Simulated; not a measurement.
# Re, a composed functional: a self-consistent calculation at fixed positions

Program: an electronic-structure code (development build), plane waves with its own PAW datasets. The system is an isolated atom, molecule or cluster in a periodic box.

## Input

Lengths are in Å, energies in eV and positions fractional. Keys for the starting density, mixing and convergence are left out.

```yaml
crystal:
  lattice:
    - [9.995362, 0.0, 0.0]
    - [0.0, 9.995362, 0.0]
    - [0.0, 0.0, 9.995362]
  atoms:
    - { symbol: Re, position: [0.5, 0.5, 0.5], spin: 5.0 }
kpoints:
  mp_grid: { grid: [1, 1, 1], shift: [0.0, 0.0, 0.0] }
magnetization:
  spin_polarized: true
scf:
  occupations: { method: fermi_dirac }
hamiltonian:
  pseudopotentials: { kind: paw }
  xc: { exchange: b88, correlation: pbe }
basis:
  ecutwfc: 420
```

## Result

- Free energy: -10898.2560 eV per cell, -10898.2560 eV per atom (its zero depends on the PAW datasets)
- Energy extrapolated to zero smearing: -10898.2540 eV per cell
- Valence electrons: 15
- k-points at the start of the run: 1
- Spin: collinear
- Total spin moment of the cell: about 5.0 μB

Electrons near each atom are the smooth valence density's integral over a sphere (radii in Å: Re 1.40). The spheres may overlap, only waves up to 11 Å⁻¹ are summed, and the values aren't ionic charges. The spin moments are the program's own, from other spheres that don't overlap.

| Atom | Electrons | Spin moment, μB |
|---|---|---|
| Re 1 | 12.92 | 5.00 |

Long-wave Fourier components of the smooth valence density, as its integral over the cell times exp(-iG·r), in electrons:

| h k l | d, Å | Re | Im |
|---|---|---|---|
| 0 0 1 | 9.995 | -14.0 | 0.00 |
| 0 1 0 | 9.995 | -14.0 | 0.00 |
| 1 0 0 | 9.995 | -14.0 | 0.00 |
| 0 1 1 | 7.068 | 13.2 | 0.00 |
| 0 1 -1 | 7.068 | 13.2 | 0.00 |
| 1 0 1 | 7.068 | 13.2 | 0.00 |
| 1 0 -1 | 7.068 | 13.2 | 0.00 |
| 1 1 0 | 7.068 | 13.2 | 0.00 |
| 1 -1 0 | 7.068 | 13.2 | 0.00 |
| 1 1 1 | 5.771 | -12.4 | 0.00 |
| 1 1 -1 | 5.771 | -12.4 | 0.00 |
| 1 -1 1 | 5.771 | -12.4 | 0.00 |
| 1 -1 -1 | 5.771 | -12.4 | 0.00 |
| 0 0 2 | 4.998 | 11.7 | 0.00 |

This state isn't known to be the ground state.
